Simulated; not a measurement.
# Zn4C4O12, a composed functional: a self-consistent calculation at fixed positions

Program: an electronic-structure code (development build), plane waves with its own PAW datasets. The cell is strained, with displaced atoms. It was generated, and needn't be a real material.

## Input

Lengths are in Å, energies in eV and positions fractional. Keys for the starting density, mixing and convergence are left out.

```yaml
crystal:
  lattice:
    - [4.552137, 2.617403, -4.909597]
    - [-2.299804, 3.988869, 0.011615]
    - [2.315937, 1.353374, 4.970597]
  atoms:
    - { symbol: Zn, position: [0.994246, 0.991284, 0.988841] }
    - { symbol: Zn, position: [0.501757, 0.490848, 0.49991] }
    - { symbol: Zn, position: [0.005903, 0.504443, 0.506588] }
    - { symbol: Zn, position: [0.497665, 0.00626, 0.985566] }
    - { symbol: C, position: [0.245762, 0.506582, 0.987027] }
    - { symbol: C, position: [0.745142, 0.017277, 0.494253] }
    - { symbol: C, position: [0.253949, 0.009099, 0.490688] }
    - { symbol: C, position: [0.751009, 0.490421, 0.986458] }
    - { symbol: O, position: [0.382809, 0.358243, 0.141818] }
    - { symbol: O, position: [0.894883, 0.886942, 0.652428] }
    - { symbol: O, position: [0.245336, 0.785972, 0.999948] }
    - { symbol: O, position: [0.757979, 0.296544, 0.498956] }
    - { symbol: O, position: [0.114419, 0.351991, 0.864204] }
    - { symbol: O, position: [0.625522, 0.872901, 0.360848] }
    - { symbol: O, position: [0.117184, 0.131944, 0.366539] }
    - { symbol: O, position: [0.606431, 0.643387, 0.861232] }
    - { symbol: O, position: [0.253952, 0.70047, 0.49579] }
    - { symbol: O, position: [0.750989, 0.221872, 0.989946] }
    - { symbol: O, position: [0.393906, 0.131078, 0.649361] }
    - { symbol: O, position: [0.882173, 0.646403, 0.136641] }
kpoints:
  mp_grid: { grid: [3, 4, 4], shift: [0.5, 0.0, 0.0] }
magnetization:
  spin_polarized: false
scf:
  occupations: { method: fermi_dirac }
  lower_state_search: "off"
hamiltonian:
  pseudopotentials: { kind: paw }
  xc: { exchange: { pbe: 0.8, slater: 0.2 }, correlation: pbe }
basis:
  ecutwfc: 420
```

## Result

- Free energy: -20942.8586 eV per cell, -1047.1429 eV per atom (its zero depends on the PAW datasets)
- Energy extrapolated to zero smearing: -20942.8586 eV per cell
- Valence electrons: 136
- k-points at the start of the run: 26
- Spin: not polarised

Electrons near each atom are the smooth valence density's integral over a sphere (radii in Å: Zn 1.40, C 1.06, O 0.95). The spheres may overlap, only waves up to 11 Å⁻¹ are summed, and the values aren't ionic charges.

| Atom | Electrons |
|---|---|
| Zn 1 | 11.79 |
| Zn 2 | 11.55 |
| Zn 3 | 11.53 |
| Zn 4 | 11.64 |
| C 5 | 5.97 |
| C 6 | 6.14 |
| C 7 | 5.90 |
| C 8 | 6.00 |
| O 9 | 5.94 |
| O 10 | 5.93 |
| O 11 | 5.99 |
| O 12 | 6.00 |
| O 13 | 6.05 |
| O 14 | 6.10 |
| O 15 | 6.10 |
| O 16 | 5.97 |
| O 17 | 5.84 |
| O 18 | 6.07 |
| O 19 | 6.00 |
| O 20 | 5.95 |

Long-wave Fourier components of the smooth valence density, as the integral over the cell of the density times exp(-iG·r), in electrons:

| h k l | d, Å | Re | Im |
|---|---|---|---|
| 1 0 0 | 6.953 | 0.30 | -0.08 |
| 0 0 1 | 5.463 | 0.51 | 3.05 |
| 1 0 -1 | 4.950 | 0.45 | 0.24 |
| 0 1 0 | 4.604 | 0.79 | -1.19 |
| 1 0 1 | 3.847 | -0.09 | 0.56 |
| 1 -1 0 | 3.841 | 0.41 | -0.57 |
| 1 1 0 | 3.836 | 0.51 | 2.27 |
| 0 1 1 | 3.528 | 16.2 | 2.58 |
| 0 1 -1 | 3.513 | 14.9 | -0.17 |
| 2 0 0 | 3.476 | 12.9 | 0.35 |
| 1 -1 -1 | 3.380 | 1.19 | -0.19 |
| 1 1 -1 | 3.363 | -1.22 | -0.43 |
| 2 0 -1 | 3.343 | 0.36 | -2.08 |
| 1 1 1 | 2.955 | -0.03 | 0.49 |

This state isn't known to be the ground state.
